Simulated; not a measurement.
# I2Tm2O2, r2SCAN with spin-orbit coupling: a self-consistent calculation at fixed positions

Program: an electronic-structure code (development build), plane waves with its own PAW datasets. The cell matches entry 2310429 of the Crystallography Open Database, at 1.048 times its volume per atom.

## Input

Lengths are in Å, energies in eV and positions fractional. Keys for the starting density, mixing and convergence are left out.

```yaml
crystal:
  lattice:
    - [3.948537, 0.0, 0.0]
    - [0.0, 3.948537, 0.0]
    - [0.0, 0.0, 9.311112]
  atoms:
    - { symbol: I, position: [0.0, 0.5, 0.68] }
    - { symbol: I, position: [0.5, 0.0, 0.32] }
    - { symbol: Tm, position: [0.0, 0.5, 0.125], spin: 2, spin_axis: [0.0, 0.0, 1.0] }
    - { symbol: Tm, position: [0.5, 0.0, 0.875], spin: -2, spin_axis: [0.0, 0.0, 1.0] }
    - { symbol: O, position: [0.0, 0.0, 0.0] }
    - { symbol: O, position: [0.5, 0.5, 0.0] }
kpoints:
  mp_grid: { grid: [5, 5, 2], shift: [0.0, 0.0, 0.5] }
magnetization:
  noncollinear: true
  spin_orbit: true
scf:
  occupations: { method: fermi_dirac }
hamiltonian:
  pseudopotentials: { kind: paw_fr }
  xc: r2scan
basis:
  ecutwfc: 500
```

## Result

- Free energy: -41980.3181 eV per cell, -6996.7197 eV per atom (its zero depends on the PAW datasets)
- Energy extrapolated to zero smearing: -41980.2247 eV per cell
- Valence electrons: 92
- k-points at the start of the run: 7
- Spin: spinor wavefunctions
- Total spin moment of the cell: about (0.0, 0.0, 0.0) μB

Electrons near each atom are the smooth valence density's integral over a sphere (radii in Å: I 1.40, Tm 1.40, O 0.95). The spheres may overlap, only waves up to 11 Å⁻¹ are summed, and the values aren't ionic charges. The spin moments are the program's own, under a smooth weight round each atom that overlaps its neighbours', so an atom can show some of a neighbour's spin and they needn't add up to the total.

| Atom | Electrons | Spin moment (x, y, z), μB |
|---|---|---|
| I 1 | 15.13 | 0.00, 0.00, 0.00 |
| I 2 | 15.13 | 0.00, 0.00, 0.00 |
| Tm 3 | 20.71 | 0.00, 0.00, 1.79 |
| Tm 4 | 20.71 | 0.00, 0.00, -1.79 |
| O 5 | 5.73 | 0.00, 0.00, 0.00 |
| O 6 | 5.73 | 0.00, 0.00, 0.00 |

Long-wave Fourier components of the smooth valence density, as its integral over the cell times exp(-iG·r), in electrons:

| h k l | d, Å | Re | Im |
|---|---|---|---|
| 0 0 1 | 9.311 | 28.9 | 0.00 |
| 0 0 2 | 4.656 | -6.04 | 0.00 |
| 0 1 1 | 3.635 | 0.00 | 2.93 |
| 0 1 -1 | 3.635 | 0.00 | -2.93 |
| 1 0 1 | 3.635 | 0.00 | -2.93 |
| 1 0 -1 | 3.635 | 0.00 | 2.93 |
| 0 0 3 | 3.104 | 6.92 | 0.00 |
| 0 1 2 | 3.011 | 0.00 | 46.9 |
| 0 1 -2 | 3.011 | 0.00 | -46.9 |
| 1 0 2 | 3.011 | 0.00 | -46.9 |
| 1 0 -2 | 3.011 | 0.00 | 46.9 |
| 1 1 0 | 2.792 | -40.0 | 0.00 |
| 1 -1 0 | 2.792 | -40.0 | 0.00 |
| 1 1 1 | 2.674 | -4.39 | 0.00 |

This state isn't known to be the ground state. An open f shell has many self-consistent states, and a run often ends in a higher one.
